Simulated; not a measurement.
# Nb4Ir4, PBE: a self-consistent calculation at fixed positions

Program: an electronic-structure code (development build), plane waves with its own PAW datasets. The cell is disordered. It was generated, and needn't be a real material.

## Input

Lengths are in Å, energies in eV and positions fractional. Keys for the starting density, mixing and convergence are left out.

```yaml
crystal:
  lattice:
    - [5.310102, -1.362905, 0.213103]
    - [3.846938, 4.223844, 0.113555]
    - [-0.103261, 0.548735, 5.021218]
  atoms:
    - { symbol: Nb, position: [0.93978, 0.202557, 0.875436] }
    - { symbol: Nb, position: [0.334044, 0.748661, 0.671581] }
    - { symbol: Nb, position: [0.661825, 0.668785, 0.122133] }
    - { symbol: Nb, position: [0.6006, 0.281776, 0.434829] }
    - { symbol: Ir, position: [0.453814, 0.160613, 0.899117] }
    - { symbol: Ir, position: [0.20644, 0.162373, 0.324271] }
    - { symbol: Ir, position: [0.174499, 0.583893, 0.104136] }
    - { symbol: Ir, position: [0.849411, 0.770086, 0.593969] }
kpoints:
  mp_grid: { grid: [4, 4, 4], shift: [0.5, 0.5, 0.0] }
magnetization:
  spin_polarized: false
scf:
  occupations: { method: fermi_dirac }
  lower_state_search: "off"
hamiltonian:
  pseudopotentials: { kind: paw }
  xc: pbe
basis:
  ecutwfc: 420
```

## Result

- Free energy: -65949.4337 eV per cell, -8243.6792 eV per atom (its zero depends on the PAW datasets)
- Energy extrapolated to zero smearing: -65949.2895 eV per cell
- Valence electrons: 120
- k-points at the start of the run: 32
- Spin: not polarised

Electrons near each atom are the smooth valence density's integral over a sphere (radii in Å: Nb 1.40, Ir 1.40). The spheres may overlap, only waves up to 11 Å⁻¹ are summed, and the values aren't ionic charges.

| Atom | Electrons |
|---|---|
| Nb 1 | 11.41 |
| Nb 2 | 11.57 |
| Nb 3 | 11.52 |
| Nb 4 | 11.63 |
| Ir 5 | 16.23 |
| Ir 6 | 16.19 |
| Ir 7 | 16.23 |
| Ir 8 | 15.93 |

Long-wave Fourier components of the smooth valence density, as its integral over the cell times exp(-iG·r), in electrons:

| h k l | d, Å | Re | Im |
|---|---|---|---|
| 0 0 1 | 5.026 | 4.78 | 0.08 |
| 0 1 0 | 5.021 | 0.37 | -3.41 |
| 1 0 0 | 4.839 | -4.15 | -8.79 |
| 1 1 0 | 4.790 | -11.5 | 7.34 |
| 0 1 1 | 3.748 | -12.8 | 5.02 |
| 1 0 -1 | 3.586 | 7.13 | -6.08 |
| 1 1 1 | 3.544 | -8.15 | 6.70 |
| 1 1 -1 | 3.396 | 0.33 | -6.54 |
| 1 0 1 | 3.393 | -10.1 | -8.91 |
| 0 1 -1 | 3.384 | -0.73 | -14.7 |
| 1 -1 0 | 2.873 | 4.70 | -7.08 |
| 1 2 0 | 2.842 | -11.0 | -7.84 |
| 2 1 0 | 2.743 | -0.45 | -4.19 |
| 1 -1 -1 | 2.598 | -8.61 | 16.8 |

This state isn't known to be the ground state.
